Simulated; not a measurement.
# InHgS2, revPBE: a self-consistent calculation at fixed positions

Program: an electronic-structure code (development build), plane waves with its own PAW datasets. The cell is a known structure type with other elements put in, then strained and with its atoms displaced. It was generated, and needn't be a real material.

## Input

Lengths are in Å, energies in eV and positions fractional. Keys for the starting density, mixing and convergence are left out.

```yaml
crystal:
  lattice:
    - [-0.032564, -2.012441, 3.264861]
    - [0.936338, -1.723685, -3.248222]
    - [7.653999, 0.062969, -0.039025]
  atoms:
    - { symbol: In, position: [0.53014, 0.005361, 0.509148] }
    - { symbol: Hg, position: [0.974857, 0.004017, 0.009964] }
    - { symbol: S, position: [0.773074, 0.541196, 0.698592] }
    - { symbol: S, position: [0.220392, 0.462041, 0.279865] }
kpoints:
  mp_grid: { grid: [5, 6, 3], shift: [0.0, 0.5, 0.5] }
magnetization:
  spin_polarized: false
scf:
  occupations: { method: fermi_dirac, width: 0.0136 }
  lower_state_search: "off"
hamiltonian:
  pseudopotentials: { kind: paw }
  xc: revpbe
basis:
  ecutwfc: 420
```

## Result

- Free energy: -21237.6766 eV per cell, -5309.4191 eV per atom (its zero depends on the PAW datasets)
- Energy extrapolated to zero smearing: -21237.6757 eV per cell
- Valence electrons: 45
- k-points at the start of the run: 45
- Spin: not polarised

Electrons near each atom are the smooth valence density's integral over a sphere (radii in Å: In 1.40, Hg 1.40, S 1.32). The spheres may overlap, only waves up to 11 Å⁻¹ are summed, and the values aren't ionic charges.

| Atom | Electrons |
|---|---|
| In 1 | 11.37 |
| Hg 2 | 18.42 |
| S 3 | 5.28 |
| S 4 | 5.19 |

Long-wave Fourier components of the smooth valence density, as its integral over the cell times exp(-iG·r), in electrons:

| h k l | d, Å | Re | Im |
|---|---|---|---|
| 0 0 1 | 7.359 | 4.06 | -0.68 |
| 0 0 2 | 3.680 | 16.9 | -3.61 |
| 1 0 0 | 3.312 | 6.36 | 3.68 |
| 0 1 1 | 3.260 | 5.35 | -0.46 |
| 1 -1 0 | 3.253 | 5.69 | 3.65 |
| 0 1 0 | 3.176 | 15.4 | -0.54 |
| 1 0 1 | 3.171 | 14.9 | -1.19 |
| 1 -1 -1 | 3.168 | 14.9 | 2.61 |
| 1 0 -1 | 2.889 | 23.5 | 1.48 |
| 0 1 2 | 2.817 | 23.2 | -2.25 |
| 1 -1 1 | 2.814 | 23.0 | 0.37 |
| 0 1 -1 | 2.662 | 6.51 | 0.11 |
| 1 -1 -2 | 2.656 | 5.70 | 3.50 |
| 1 0 2 | 2.629 | 6.15 | 2.59 |

This state isn't known to be the ground state.
